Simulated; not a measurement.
# La2Fe2As2O2, r2SCAN +U: a self-consistent calculation at fixed positions

Program: an electronic-structure code (development build), plane waves with its own PAW datasets. The cell matches entry 4107570 of the Crystallography Open Database, at 1.024 times its volume per atom.

## Input

Lengths are in Å, energies in eV and positions fractional. Keys for the starting density, mixing and convergence are left out.

```yaml
crystal:
  lattice:
    - [4.06697688, 0.0, 0.0]
    - [0.0, 4.06697688, 0.0]
    - [0.0, 0.0, 8.80945008]
  atoms:
    - { symbol: La, position: [0.25, 0.25, 0.14154] }
    - { symbol: La, position: [0.75, 0.75, 0.85846] }
    - { symbol: Fe, position: [0.75, 0.25, 0.5], spin: 4.0 }
    - { symbol: Fe, position: [0.25, 0.75, 0.5], spin: -4.0 }
    - { symbol: As, position: [0.25, 0.25, 0.6512] }
    - { symbol: As, position: [0.75, 0.75, 0.3488] }
    - { symbol: O, position: [0.75, 0.25, 0.0] }
    - { symbol: O, position: [0.25, 0.75, 0.0] }
kpoints:
  mp_grid: { grid: [5, 5, 2], shift: [0.5, 0.5, 0.0] }
magnetization:
  spin_polarized: true
scf:
  occupations: { method: gaussian, width: 0.1823 }
hamiltonian:
  pseudopotentials: { kind: paw }
  xc: r2scan
  hubbard:
    projectors: all-electron-ortho-atomic
    sites: [{ species: Fe, l: d, u_eff: 6.31 }]
basis:
  ecutwfc: 500
```

## Result

- Free energy: -32373.2752 eV per cell, -4046.6594 eV per atom (its zero depends on the PAW datasets)
- Energy extrapolated to zero smearing: -32373.2752 eV per cell
- Valence electrons: 96
- k-points at the start of the run: 26 (the crystal's symmetry wasn't imposed)
- Spin: collinear
- Total spin moment of the cell: about 0.0 μB

Electrons near each atom are the smooth valence density's integral over a sphere (radii in Å: La 1.40, Fe 1.40, As 1.40, O 0.95). The spheres may overlap, only waves up to 11 Å⁻¹ are summed, and the values aren't ionic charges. The spin moments are the program's own, from other spheres that don't overlap.

| Atom | Electrons | Spin moment, μB |
|---|---|---|
| La 1 | 8.24 | 0.00 |
| La 2 | 8.24 | 0.00 |
| Fe 3 | 15.51 | 3.42 |
| Fe 4 | 15.51 | -3.42 |
| As 5 | 14.50 | 0.00 |
| As 6 | 14.50 | 0.00 |
| O 7 | 5.74 | 0.00 |
| O 8 | 5.74 | 0.00 |

Long-wave Fourier components of the smooth valence density, as its integral over the cell times exp(-iG·r), in electrons:

| h k l | d, Å | Re | Im |
|---|---|---|---|
| 0 0 1 | 8.809 | -23.3 | 0.00 |
| 0 0 2 | 4.405 | 26.8 | 0.00 |
| 0 1 1 | 3.692 | 10.3 | 0.00 |
| 0 1 -1 | 3.692 | -10.3 | 0.00 |
| 1 0 1 | 3.692 | 10.3 | 0.00 |
| 1 0 -1 | 3.692 | -10.3 | 0.00 |
| 0 1 2 | 2.988 | -27.0 | 0.00 |
| 0 1 -2 | 2.988 | 27.0 | 0.00 |
| 1 0 2 | 2.988 | -27.0 | 0.00 |
| 1 0 -2 | 2.988 | 27.0 | 0.00 |
| 0 0 3 | 2.937 | -1.07 | 0.00 |
| 1 1 0 | 2.876 | 3.95 | 0.00 |
| 1 -1 0 | 2.876 | -3.95 | 0.00 |
| 1 1 1 | 2.734 | -6.16 | 0.00 |

This state isn't known to be the ground state.
